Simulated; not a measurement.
# Lu2Si2Al, PBE with spin-orbit coupling: a self-consistent calculation at fixed positions

Program: an electronic-structure code (development build), plane waves with its own PAW datasets. The cell is strained, with displaced atoms. It was generated, and needn't be a real material.

## Input

Lengths are in Å, energies in eV and positions fractional. Keys for the starting density, mixing and convergence are left out.

```yaml
crystal:
  lattice:
    - [0.052958, 0.146686, 4.108764]
    - [4.498141, -2.802918, 2.006289]
    - [4.171901, 2.39671, -1.894894]
  atoms:
    - { symbol: Lu, position: [0.478804, 0.723414, 0.727722] }
    - { symbol: Lu, position: [0.494684, 0.315628, 0.256319] }
    - { symbol: Si, position: [0.772473, 0.692825, 0.296334] }
    - { symbol: Si, position: [0.235431, 0.260904, 0.716593] }
    - { symbol: Al, position: [0.983982, 0.013372, 0.970967] }
kpoints:
  mp_grid: { grid: [5, 4, 4], shift: [0.0, 0.0, 0.5] }
magnetization:
  noncollinear: true
  spin_orbit: true
scf:
  occupations: { method: fermi_dirac }
hamiltonian:
  pseudopotentials: { kind: paw_fr }
  xc: pbe
basis:
  ecutwfc: 420
```

## Result

- Free energy: -31310.5894 eV per cell, -6262.1179 eV per atom (its zero depends on the PAW datasets)
- Energy extrapolated to zero smearing: -31310.5557 eV per cell
- Valence electrons: 61
- k-points at the start of the run: 40
- Spin: spinor wavefunctions, with every site's spin moment under 0.01 μB

Electrons near each atom are the smooth valence density's integral over a sphere (radii in Å: Lu 1.40, Si 1.40, Al 1.40). The spheres may overlap, only waves up to 11 Å⁻¹ are summed, and the values aren't ionic charges.

| Atom | Electrons |
|---|---|
| Lu 1 | 22.99 |
| Lu 2 | 22.99 |
| Si 3 | 3.60 |
| Si 4 | 3.70 |
| Al 5 | 2.27 |

Long-wave Fourier components of the smooth valence density, as its integral over the cell times exp(-iG·r), in electrons:

| h k l | d, Å | Re | Im |
|---|---|---|---|
| 0 1 0 | 4.742 | -11.4 | 1.19 |
| 0 0 1 | 4.339 | -3.38 | 0.12 |
| 0 1 1 | 4.317 | -32.0 | 3.38 |
| 1 1 0 | 3.748 | 10.3 | -0.96 |
| 1 0 -1 | 3.658 | -0.98 | -0.10 |
| 1 0 0 | 3.373 | -35.3 | -2.97 |
| 1 1 -1 | 3.132 | -32.5 | 3.08 |
| 1 -1 -1 | 2.707 | 30.5 | 4.71 |
| 0 1 -1 | 2.658 | 29.6 | -5.74 |
| 0 2 1 | 2.643 | 19.2 | -3.90 |
| 1 2 0 | 2.641 | 25.9 | -4.00 |
| 1 1 1 | 2.611 | 28.9 | 0.34 |
| 1 0 -2 | 2.442 | 29.9 | -0.49 |
| 0 1 2 | 2.432 | 13.3 | -0.25 |

This state isn't known to be the ground state.
